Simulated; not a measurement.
# Dy4InGe4Ni2, PBE: a self-consistent calculation at fixed positions

Program: an electronic-structure code (development build), plane waves with its own PAW datasets. The cell is strained, with displaced atoms. It was generated, and needn't be a real material.

## Input

Lengths are in Å, energies in eV and positions fractional. Keys for the starting density, mixing and convergence are left out.

```yaml
crystal:
  lattice:
    - [-0.020489, 4.210176, -0.017082]
    - [7.748866, -2.142501, -0.023379]
    - [2.27338, 0.016057, -6.534786]
  atoms:
    - { symbol: Dy, position: [0.421086, 0.817101, 0.383728] }
    - { symbol: Dy, position: [0.565994, 0.17901, 0.619885] }
    - { symbol: Dy, position: [0.357628, 0.701087, 0.934126] }
    - { symbol: Dy, position: [0.637874, 0.290669, 0.089834] }
    - { symbol: In, position: [0.959388, 0.003707, 0.990894] }
    - { symbol: Ge, position: [0.207261, 0.401573, 0.742424] }
    - { symbol: Ge, position: [0.800565, 0.610049, 0.258145] }
    - { symbol: Ge, position: [0.059065, 0.122278, 0.351901] }
    - { symbol: Ge, position: [0.92459, 0.853432, 0.674407] }
    - { symbol: Ni, position: [0.222023, 0.425773, 0.389558] }
    - { symbol: Ni, position: [0.816647, 0.563419, 0.65091] }
kpoints:
  mp_grid: { grid: [5, 3, 3], shift: [0.0, 0.5, 0.0] }
magnetization:
  spin_polarized: false
scf:
  occupations: { method: fermi_dirac }
  lower_state_search: "off"
hamiltonian:
  pseudopotentials: { kind: paw }
  xc: pbe
basis:
  ecutwfc: 420
```

## Result

- Free energy: -76871.7085 eV per cell, -6988.3371 eV per atom (its zero depends on the PAW datasets)
- Energy extrapolated to zero smearing: -76870.1951 eV per cell
- Valence electrons: 185
- k-points at the start of the run: 23
- Spin: not polarised

Electrons near each atom are the smooth valence density's integral over a sphere (radii in Å: Dy 1.40, In 1.40, Ge 1.40, Ni 1.38). The spheres may overlap, only waves up to 11 Å⁻¹ are summed, and the values aren't ionic charges.

| Atom | Electrons |
|---|---|
| Dy 1 | 17.97 |
| Dy 2 | 17.97 |
| Dy 3 | 18.02 |
| Dy 4 | 17.98 |
| In 5 | 11.58 |
| Ge 6 | 13.18 |
| Ge 7 | 13.10 |
| Ge 8 | 13.23 |
| Ge 9 | 13.29 |
| Ni 10 | 17.76 |
| Ni 11 | 17.78 |

Long-wave Fourier components of the smooth valence density, as its integral over the cell times exp(-iG·r), in electrons:

| h k l | d, Å | Re | Im |
|---|---|---|---|
| 0 1 0 | 7.298 | -17.5 | 0.68 |
| 0 0 1 | 6.525 | -21.1 | 2.62 |
| 0 1 1 | 5.945 | -0.78 | 0.16 |
| 0 1 -1 | 4.217 | 9.23 | 5.31 |
| 1 -1 0 | 4.058 | 0.96 | 1.08 |
| 1 0 0 | 4.032 | -1.53 | 0.80 |
| 0 2 1 | 3.762 | -11.3 | 1.00 |
| 0 2 0 | 3.649 | -11.8 | -1.65 |
| 1 0 1 | 3.594 | -10.3 | 9.92 |
| 1 -1 -1 | 3.584 | -12.6 | 1.83 |
| 0 1 2 | 3.434 | -4.98 | -0.08 |
| 1 -1 1 | 3.322 | 6.05 | 0.30 |
| 1 0 -1 | 3.287 | 0.72 | 0.92 |
| 0 0 2 | 3.263 | -5.90 | 0.72 |

This state isn't known to be the ground state.
